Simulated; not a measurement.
# Li2Ti4O8, PBE +U: a self-consistent calculation at fixed positions

Program: an electronic-structure code (development build), plane waves with its own PAW datasets. The cell is a known structure type with other elements put in, at an estimated volume. It was generated, and needn't be a real material.

## Input

Lengths are in Å, energies in eV and positions fractional. Keys for the starting density, mixing and convergence are left out.

```yaml
crystal:
  lattice:
    - [0.0, 4.15618878, 4.15618878]
    - [4.15618878, 0.0, 4.15618878]
    - [4.15618878, 4.15618878, 0.0]
  atoms:
    - { symbol: Li, position: [0.125, 0.125, 0.125] }
    - { symbol: Li, position: [0.875, 0.875, 0.875] }
    - { symbol: Ti, position: [0.5, 0.5, 0.5], spin: 1.0 }
    - { symbol: Ti, position: [0.0, 0.5, 0.5], spin: -1.0 }
    - { symbol: Ti, position: [0.5, 0.5, 0.0], spin: 1.0 }
    - { symbol: Ti, position: [0.5, 0.0, 0.5], spin: -1.0 }
    - { symbol: O, position: [0.263, 0.263, 0.263] }
    - { symbol: O, position: [0.289, 0.737, 0.737] }
    - { symbol: O, position: [0.263, 0.263, 0.711] }
    - { symbol: O, position: [0.737, 0.289, 0.737] }
    - { symbol: O, position: [0.711, 0.263, 0.263] }
    - { symbol: O, position: [0.737, 0.737, 0.737] }
    - { symbol: O, position: [0.263, 0.711, 0.263] }
    - { symbol: O, position: [0.737, 0.737, 0.289] }
kpoints:
  mp_grid: { grid: [4, 4, 4], shift: [0.0, 0.0, 0.0] }
magnetization:
  spin_polarized: true
scf:
  occupations: { method: methfessel_paxton, width: 0.2997 }
hamiltonian:
  pseudopotentials: { kind: paw }
  xc: pbe
  hubbard: { projectors: atomic, sites: [{ species: Ti, l: d, u_eff: 6.64 }] }
basis:
  ecutwfc: 420
```

## Result

- Free energy: -14938.8636 eV per cell, -1067.0617 eV per atom (its zero depends on the PAW datasets)
- Energy extrapolated to zero smearing: -14938.8639 eV per cell
- Valence electrons: 102
- k-points at the start of the run: 36 (the crystal's symmetry wasn't imposed)
- Spin: collinear
- Total spin moment of the cell: about 0.0 μB

Electrons near each atom are the smooth valence density's integral over a sphere (radii in Å: Li 1.40, Ti 1.40, O 0.95). The spheres may overlap, only waves up to 11 Å⁻¹ are summed, and the values aren't ionic charges. The spin moments are the program's own, from other spheres that don't overlap.

| Atom | Electrons | Spin moment, μB |
|---|---|---|
| Li 1 | 3.46 | 0.00 |
| Li 2 | 3.46 | 0.00 |
| Ti 3 | 12.06 | -0.66 |
| Ti 4 | 11.90 | 0.00 |
| Ti 5 | 12.06 | 0.66 |
| Ti 6 | 11.90 | 0.00 |
| O 7 | 5.82 | 0.00 |
| O 8 | 5.84 | 0.00 |
| O 9 | 5.82 | 0.00 |
| O 10 | 5.84 | 0.00 |
| O 11 | 5.84 | 0.00 |
| O 12 | 5.82 | 0.00 |
| O 13 | 5.84 | 0.00 |
| O 14 | 5.82 | 0.00 |

Long-wave Fourier components of the smooth valence density, as its integral over the cell times exp(-iG·r), in electrons:

| h k l | d, Å | Re | Im |
|---|---|---|---|
| 0 0 1 | 4.799 | -20.7 | 0.00 |
| 0 1 0 | 4.799 | -20.9 | 0.00 |
| 1 0 0 | 4.799 | -20.9 | 0.00 |
| 1 1 1 | 4.799 | 20.7 | 0.00 |
| 1 1 0 | 4.156 | 0.34 | 0.00 |
| 0 1 -1 | 2.939 | 4.78 | 0.00 |
| 1 0 -1 | 2.939 | 4.78 | 0.00 |
| 1 1 2 | 2.939 | -4.33 | 0.00 |
| 1 2 1 | 2.939 | -4.78 | 0.00 |
| 1 -1 0 | 2.939 | 4.84 | 0.00 |
| 2 1 1 | 2.939 | -4.78 | 0.00 |
| 0 1 2 | 2.506 | -13.7 | 0.00 |
| 0 2 1 | 2.506 | -13.3 | 0.00 |
| 1 0 2 | 2.506 | -13.7 | 0.00 |

This state isn't known to be the ground state.
